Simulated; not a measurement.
# DyAs, RPBE: a self-consistent calculation at fixed positions

Program: an electronic-structure code (development build), plane waves with its own PAW datasets. The cell matches entry 9008623 of the Crystallography Open Database, at 0.991 times its volume per atom.

## Input

Lengths are in Å, energies in eV and positions fractional. Keys for the starting density, mixing and convergence are left out.

```yaml
crystal:
  lattice:
    - [0.0, 2.881703, 2.881703]
    - [2.881703, 0.0, 2.881703]
    - [2.881703, 2.881703, 0.0]
  atoms:
    - { symbol: Dy, position: [0.0, 0.0, 0.0] }
    - { symbol: As, position: [0.5, 0.5, 0.5] }
kpoints:
  mp_grid: { grid: [5, 5, 5], shift: [0.0, 0.0, 0.0] }
magnetization:
  spin_polarized: false
scf:
  occupations: { method: fermi_dirac }
  lower_state_search: "off"
hamiltonian:
  pseudopotentials: { kind: paw }
  xc: rpbe
basis:
  ecutwfc: 420
```

## Result

- Free energy: -15477.6379 eV per cell, -7738.8190 eV per atom (its zero depends on the PAW datasets)
- Energy extrapolated to zero smearing: -15477.2641 eV per cell
- Valence electrons: 35
- k-points at the start of the run: 10
- Spin: not polarised

Electrons near each atom are the smooth valence density's integral over a sphere (radii in Å: Dy 1.40, As 1.40). The spheres may overlap, only waves up to 11 Å⁻¹ are summed, and the values aren't ionic charges.

| Atom | Electrons |
|---|---|
| Dy 1 | 17.88 |
| As 2 | 14.20 |

Long-wave Fourier components of the smooth valence density, as its integral over the cell times exp(-iG·r), in electrons:

| h k l | d, Å | Re | Im |
|---|---|---|---|
| 0 0 1 | 3.328 | 2.74 | 0.00 |
| 0 1 0 | 3.328 | 2.74 | 0.00 |
| 1 0 0 | 3.328 | 2.74 | 0.00 |
| 1 1 1 | 3.328 | 2.74 | 0.00 |
| 0 1 1 | 2.882 | 22.1 | 0.00 |
| 1 0 1 | 2.882 | 22.1 | 0.00 |
| 1 1 0 | 2.882 | 22.1 | 0.00 |
| 0 1 -1 | 2.038 | 16.1 | 0.00 |
| 1 0 -1 | 2.038 | 16.1 | 0.00 |
| 1 1 2 | 2.038 | 16.1 | 0.00 |
| 1 2 1 | 2.038 | 16.1 | 0.00 |
| 1 -1 0 | 2.038 | 16.1 | 0.00 |
| 2 1 1 | 2.038 | 16.1 | 0.00 |
| 0 1 2 | 1.738 | 1.08 | 0.00 |

This state isn't known to be the ground state.
